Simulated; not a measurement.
# Ag2ErIn2, PBEsol +U: a self-consistent calculation at fixed positions

Program: an electronic-structure code (development build), plane waves with its own PAW datasets. The cell is a known structure type with other elements put in, then strained and with its atoms displaced. It was generated, and needn't be a real material.

## Input

Lengths are in Å, energies in eV and positions fractional. Keys for the starting density, mixing and convergence are left out.

```yaml
crystal:
  lattice:
    - [0.025237, 4.523717, 0.007761]
    - [4.369196, 0.025237, -0.045266]
    - [2.251452, 2.265178, -5.460146]
  atoms:
    - { symbol: Ag, position: [0.755609, 0.281111, 0.487003] }
    - { symbol: Ag, position: [0.255553, 0.768666, 0.491876] }
    - { symbol: Er, position: [0.992821, 0.005729, 0.99828] }
    - { symbol: In, position: [0.379708, 0.382619, 0.213173] }
    - { symbol: In, position: [0.598703, 0.619864, 0.787992] }
kpoints:
  mp_grid: { grid: [4, 5, 4], shift: [0.5, 0.5, 0.5] }
magnetization:
  spin_polarized: false
scf:
  occupations: { method: fermi_dirac, width: 0.0141 }
hamiltonian:
  pseudopotentials: { kind: paw }
  xc: pbesol
  hubbard:
    projectors: all-electron-ortho-atomic
    sites: [{ species: Ag, l: d, u_eff: 6.05 }]
basis:
  ecutwfc: 420
```

## Result

- Free energy: -38066.4714 eV per cell, -7613.2943 eV per atom (its zero depends on the PAW datasets)
- Energy extrapolated to zero smearing: -38066.4544 eV per cell
- Valence electrons: 86
- k-points at the start of the run: 40
- Spin: not polarised

Electrons near each atom are the smooth valence density's integral over a sphere (radii in Å: Ag 1.40, Er 1.40, In 1.40). The spheres may overlap, only waves up to 11 Å⁻¹ are summed, and the values aren't ionic charges.

| Atom | Electrons |
|---|---|
| Ag 1 | 18.23 |
| Ag 2 | 18.24 |
| Er 3 | 19.92 |
| In 4 | 11.90 |
| In 5 | 11.83 |

Eigenvalues of the Hubbard occupation matrices (for one spin):

- Ag 1 4d: 0.98 0.98 0.98 0.99 0.99
- Ag 2 4d: 0.98 0.98 0.98 0.99 0.99

Long-wave Fourier components of the smooth valence density, as its integral over the cell times exp(-iG·r), in electrons:

| h k l | d, Å | Re | Im |
|---|---|---|---|
| 0 0 1 | 5.441 | -9.27 | -2.02 |
| 1 0 0 | 4.182 | 2.49 | -0.22 |
| 1 0 1 | 4.172 | 2.46 | 0.00 |
| 0 1 1 | 4.083 | 2.09 | -0.32 |
| 0 1 0 | 4.026 | 2.03 | -0.32 |
| 1 1 1 | 3.160 | 4.61 | 4.47 |
| 1 -1 0 | 3.124 | 4.52 | -0.77 |
| 1 0 -1 | 2.835 | 19.8 | 0.97 |
| 1 0 2 | 2.825 | 18.9 | 1.20 |
| 0 1 2 | 2.819 | 18.6 | -0.26 |
| 0 1 -1 | 2.763 | 21.8 | -0.94 |
| 1 1 2 | 2.747 | 41.8 | -0.73 |
| 1 -1 -1 | 2.730 | 41.0 | 2.56 |
| 0 0 2 | 2.720 | 24.6 | 3.48 |

This state isn't known to be the ground state.
